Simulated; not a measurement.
# B3BiO6, a composed functional: a self-consistent calculation at fixed positions

Program: an electronic-structure code (development build), plane waves with its own PAW datasets. The cell is strained, with displaced atoms. It was generated, and needn't be a real material.

## Input

Lengths are in Å, energies in eV and positions fractional. Keys for the starting density, mixing and convergence are left out.

```yaml
crystal:
  lattice:
    - [3.540158, 2.515707, 0.019126]
    - [3.457578, -2.398013, 0.046304]
    - [1.665568, 0.063097, -6.220155]
  atoms:
    - { symbol: B, position: [0.72271, 0.278065, 0.506588] }
    - { symbol: B, position: [0.320449, 0.201638, 0.30586] }
    - { symbol: B, position: [0.807011, 0.688269, 0.690853] }
    - { symbol: Bi, position: [0.977525, 0.005191, 0.998112] }
    - { symbol: O, position: [0.414625, 0.309737, 0.445415] }
    - { symbol: O, position: [0.706732, 0.60186, 0.546377] }
    - { symbol: O, position: [0.51464, 0.090319, 0.119114] }
    - { symbol: O, position: [0.899963, 0.517899, 0.882902] }
    - { symbol: O, position: [0.793309, 0.033068, 0.677689] }
    - { symbol: O, position: [0.970635, 0.204778, 0.311399] }
kpoints:
  mp_grid: { grid: [3, 3, 2], shift: [0, 0, 0] }
magnetization:
  spin_polarized: false
scf:
  occupations: { method: fermi_dirac, width: 0.134 }
hamiltonian:
  pseudopotentials: { kind: paw }
  xc:
    exchange: pbe
    correlation: pbe
    exx: { coeff: 0.22, omega: 0.302 }
basis:
  ecutwfc: 420
```

## Result

The hybrid ran on the mesh above. Its free energy and density were then corrected to a 5×5×3 mesh, by adding the change that a PBE run showed between the two meshes.

- Free energy: -16276.8762 eV per cell, -1627.6876 eV per atom (its zero depends on the PAW datasets)
- Valence electrons: 60
- k-points at the start of the run: 10
- Spin: not polarised

Electrons near each atom are the smooth valence density's integral over a sphere (radii in Å: B 1.15, Bi 1.40, O 0.95). The spheres may overlap, only waves up to 11 Å⁻¹ are summed, and the values aren't ionic charges.

| Atom | Electrons |
|---|---|
| B 1 | 5.77 |
| B 2 | 5.31 |
| B 3 | 5.73 |
| Bi 4 | 12.98 |
| O 5 | 6.14 |
| O 6 | 6.17 |
| O 7 | 6.00 |
| O 8 | 5.96 |
| O 9 | 6.12 |
| O 10 | 5.96 |

Long-wave Fourier components of the smooth valence density, as the integral over the cell of the density times exp(-iG·r), in electrons:

| h k l | d, Å | Re | Im |
|---|---|---|---|
| 0 0 1 | 6.235 | 1.43 | -0.28 |
| 1 0 0 | 4.034 | 9.11 | 14.9 |
| 0 1 0 | 3.921 | 9.04 | -11.8 |
| 1 0 1 | 3.660 | 1.74 | 2.63 |
| 0 1 1 | 3.542 | 1.16 | -1.09 |
| 1 1 0 | 3.387 | 1.17 | 1.87 |
| 1 1 1 | 3.347 | 1.86 | 0.49 |
| 1 0 -1 | 3.166 | 19.6 | -6.84 |
| 0 1 -1 | 3.134 | 20.3 | 7.19 |
| 0 0 2 | 3.118 | 9.71 | 0.02 |
| 1 1 -1 | 2.707 | 3.10 | 0.97 |
| 1 0 2 | 2.680 | 4.86 | 8.28 |
| 1 1 2 | 2.646 | 9.28 | 0.96 |
| 0 1 2 | 2.619 | 3.51 | -7.10 |

This state isn't known to be the ground state.
